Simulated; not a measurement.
# O8Ni3Ca2, PBE: a self-consistent calculation at fixed positions

Program: an electronic-structure code (development build), plane waves with its own PAW datasets. The cell is disordered. It was generated, and needn't be a real material.

## Input

Lengths are in Å, energies in eV and positions fractional. Keys for the starting density, mixing and convergence are left out.

```yaml
crystal:
  lattice:
    - [4.618078, -0.007062, 0.656753]
    - [-0.135265, 5.589007, -0.150397]
    - [0.697737, 0.098107, 6.523229]
  atoms:
    - { symbol: O, position: [0.618931, 0.216707, 0.222967] }
    - { symbol: O, position: [0.121653, 0.345656, 0.771239] }
    - { symbol: O, position: [0.89707, 0.052788, 0.035427] }
    - { symbol: O, position: [0.508931, 0.264568, 0.708529] }
    - { symbol: O, position: [0.942925, 0.382667, 0.053898] }
    - { symbol: O, position: [0.730747, 0.139869, 0.45917] }
    - { symbol: O, position: [0.565828, 0.870307, 0.145923] }
    - { symbol: O, position: [0.280741, 0.159537, 0.960058] }
    - { symbol: Ni, position: [0.634993, 0.912063, 0.802236] }
    - { symbol: Ni, position: [0.36511, 0.500775, 0.124953] }
    - { symbol: Ni, position: [0.094561, 0.72035, 0.885746] }
    - { symbol: Ca, position: [0.213185, 0.994268, 0.494318] }
    - { symbol: Ca, position: [0.72087, 0.587784, 0.433714] }
kpoints:
  mp_grid: { grid: [4, 3, 3], shift: [0.0, 0.5, 0.5] }
magnetization:
  spin_polarized: false
scf:
  occupations: { method: fermi_dirac }
  lower_state_search: "off"
hamiltonian:
  pseudopotentials: { kind: paw }
  xc: pbe
basis:
  ecutwfc: 420
```

## Result

- Free energy: -25666.7122 eV per cell, -1974.3625 eV per atom (its zero depends on the PAW datasets)
- Energy extrapolated to zero smearing: -25666.5201 eV per cell
- Valence electrons: 122
- k-points at the start of the run: 19
- Spin: not polarised

Electrons near each atom are the smooth valence density's integral over a sphere (radii in Å: O 0.95, Ni 1.38, Ca 1.40). The spheres may overlap, only waves up to 11 Å⁻¹ are summed, and the values aren't ionic charges.

| Atom | Electrons |
|---|---|
| O 1 | 5.41 |
| O 2 | 5.36 |
| O 3 | 5.36 |
| O 4 | 5.39 |
| O 5 | 5.40 |
| O 6 | 5.45 |
| O 7 | 5.44 |
| O 8 | 5.37 |
| Ni 9 | 17.33 |
| Ni 10 | 17.24 |
| Ni 11 | 17.32 |
| Ca 12 | 8.45 |
| Ca 13 | 8.40 |

Long-wave Fourier components of the smooth valence density, as its integral over the cell times exp(-iG·r), in electrons:

| h k l | d, Å | Re | Im |
|---|---|---|---|
| 0 0 1 | 6.361 | 28.1 | 9.23 |
| 0 1 0 | 5.590 | 4.62 | 3.76 |
| 1 0 0 | 4.521 | -10.2 | -1.28 |
| 0 1 -1 | 4.215 | 2.68 | -8.86 |
| 1 0 1 | 4.203 | 6.15 | -4.13 |
| 0 1 1 | 4.184 | -18.1 | 24.0 |
| 1 -1 0 | 3.562 | -4.63 | 10.8 |
| 1 1 0 | 3.470 | -3.73 | 21.0 |
| 1 -1 1 | 3.408 | -0.15 | 9.75 |
| 1 0 -1 | 3.321 | 3.93 | -22.4 |
| 1 1 1 | 3.313 | -9.17 | 0.76 |
| 0 0 2 | 3.180 | 2.03 | 5.66 |
| 1 0 2 | 2.965 | 11.8 | 9.33 |
| 1 -1 -1 | 2.875 | -4.82 | 24.6 |

This state isn't known to be the ground state.
